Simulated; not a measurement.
# AuMg3Pt2Si2, r2SCAN: a self-consistent calculation at fixed positions

Program: an electronic-structure code (development build), plane waves with its own PAW datasets. The cell is a crystal's, with a point defect. It was generated, and needn't be a real material.

## Input

Lengths are in Å, energies in eV and positions fractional. Keys for the starting density, mixing and convergence are left out.

```yaml
crystal:
  lattice:
    - [2.145273, 3.70347, 0.005752]
    - [-2.097429, 3.675847, 0.002166]
    - [0.0072, 0.009179, 8.506117]
  atoms:
    - { symbol: Au, position: [0.339736, 0.340958, 0.568169] }
    - { symbol: Mg, position: [0.668023, 0.66348, 0.083264] }
    - { symbol: Mg, position: [0.317052, 0.329485, 0.919391] }
    - { symbol: Mg, position: [0.673333, 0.674335, 0.424298] }
    - { symbol: Pt, position: [0.349002, 0.329785, 0.249544] }
    - { symbol: Pt, position: [0.65244, 0.671628, 0.747994] }
    - { symbol: Si, position: [0.984304, 0.992661, 0.257552] }
    - { symbol: Si, position: [0.003913, 0.002198, 0.753916] }
kpoints:
  mp_grid: { grid: [5, 5, 2], shift: [0.0, 0.5, 0.5] }
magnetization:
  spin_polarized: false
scf:
  occupations: { method: fermi_dirac }
  lower_state_search: "off"
hamiltonian:
  pseudopotentials: { kind: paw }
  xc: r2scan
basis:
  ecutwfc: 500
```

## Result

- Free energy: -45299.1127 eV per cell, -5662.3891 eV per atom (its zero depends on the PAW datasets)
- Energy extrapolated to zero smearing: -45299.0833 eV per cell
- Valence electrons: 93
- k-points at the start of the run: 25
- Spin: not polarised

Electrons near each atom are the smooth valence density's integral over a sphere (radii in Å: Au 1.40, Mg 1.40, Pt 1.40, Si 1.40). The spheres may overlap, only waves up to 11 Å⁻¹ are summed, and the values aren't ionic charges.

| Atom | Electrons |
|---|---|
| Au 1 | 17.98 |
| Mg 2 | 9.10 |
| Mg 3 | 9.10 |
| Mg 4 | 9.17 |
| Pt 5 | 17.30 |
| Pt 6 | 17.25 |
| Si 7 | 3.55 |
| Si 8 | 3.49 |

Long-wave Fourier components of the smooth valence density, as its integral over the cell times exp(-iG·r), in electrons:

| h k l | d, Å | Re | Im |
|---|---|---|---|
| 0 0 1 | 8.506 | -8.45 | 2.95 |
| 0 0 2 | 4.253 | -9.18 | -4.82 |
| 1 0 0 | 3.699 | -29.4 | -4.87 |
| 1 1 0 | 3.689 | -26.7 | 5.80 |
| 0 1 0 | 3.657 | -27.4 | -4.67 |
| 1 0 1 | 3.395 | -1.83 | 2.76 |
| 1 0 -1 | 3.389 | 8.90 | 4.39 |
| 1 1 1 | 3.387 | 9.83 | -6.38 |
| 1 1 -1 | 3.382 | -6.44 | -4.67 |
| 0 1 -1 | 3.360 | 10.1 | 4.63 |
| 0 1 1 | 3.360 | -4.22 | 2.56 |
| 0 0 3 | 2.835 | -3.73 | 3.93 |
| 1 0 2 | 2.794 | -0.15 | -0.30 |
| 1 1 2 | 2.790 | 0.23 | 2.93 |

This state isn't known to be the ground state.
